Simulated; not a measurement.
# Ta2S4Sn2, r2SCAN: a self-consistent calculation at fixed positions

Program: an electronic-structure code (development build), plane waves with its own PAW datasets. The cell is strained, with displaced atoms. It was generated, and needn't be a real material.

## Input

Lengths are in Å, energies in eV and positions fractional. Keys for the starting density, mixing and convergence are left out.

```yaml
crystal:
  lattice:
    - [1.649883, 2.767226, 0.053271]
    - [-1.613398, 2.746161, 0.029172]
    - [0.127099, 0.251038, 16.963661]
  atoms:
    - { symbol: Ta, position: [0.37372, 0.323672, 0.249098] }
    - { symbol: Ta, position: [0.720103, 0.635186, 0.739867] }
    - { symbol: S, position: [0.960825, 0.996451, 0.160643] }
    - { symbol: S, position: [0.994939, 0.956277, 0.660954] }
    - { symbol: S, position: [0.038257, 0.970146, 0.333152] }
    - { symbol: S, position: [0.981673, 0.004094, 0.8414] }
    - { symbol: Sn, position: [0.026735, 0.958964, 0.000994] }
    - { symbol: Sn, position: [0.006265, 0.98299, 0.501214] }
kpoints:
  mp_grid: { grid: [6, 6, 1], shift: [0.0, 0.0, 0.0] }
magnetization:
  spin_polarized: false
scf:
  occupations: { method: cold, width: 0.0332 }
  lower_state_search: "off"
hamiltonian:
  pseudopotentials: { kind: paw }
  xc: r2scan
basis:
  ecutwfc: 500
```

## Result

- Free energy: -35594.2794 eV per cell, -4449.2849 eV per atom (its zero depends on the PAW datasets)
- Energy extrapolated to zero smearing: -35594.2791 eV per cell
- Valence electrons: 78
- k-points at the start of the run: 20
- Spin: not polarised

Electrons near each atom are the smooth valence density's integral over a sphere (radii in Å: Ta 1.40, S 1.32, Sn 1.40). The spheres may overlap, only waves up to 11 Å⁻¹ are summed, and the values aren't ionic charges.

| Atom | Electrons |
|---|---|
| Ta 1 | 11.83 |
| Ta 2 | 11.79 |
| S 3 | 5.77 |
| S 4 | 6.02 |
| S 5 | 5.79 |
| S 6 | 5.52 |
| Sn 7 | 12.15 |
| Sn 8 | 12.14 |

Long-wave Fourier components of the smooth valence density, as the integral over the cell of the density times exp(-iG·r), in electrons:

| h k l | d, Å | Re | Im |
|---|---|---|---|
| 0 0 1 | 16.957 | -0.46 | -0.16 |
| 0 0 2 | 8.478 | -7.45 | -2.09 |
| 0 0 3 | 5.652 | 1.85 | 0.95 |
| 0 0 4 | 4.239 | 28.7 | 1.69 |
| 0 0 5 | 3.391 | -2.92 | -0.65 |
| 0 0 6 | 2.826 | 13.2 | -2.83 |
| 1 0 0 | 2.824 | 19.1 | 0.45 |
| 1 0 1 | 2.798 | -10.6 | 2.47 |
| 0 1 0 | 2.792 | 17.3 | 2.91 |
| 1 0 -1 | 2.773 | 10.5 | -3.83 |
| 0 1 1 | 2.756 | -9.66 | -1.12 |
| 1 1 0 | 2.756 | 18.2 | 3.53 |
| 0 1 -1 | 2.754 | 10.0 | 1.60 |
| 1 1 1 | 2.733 | 10.1 | -1.16 |

This state isn't known to be the ground state.
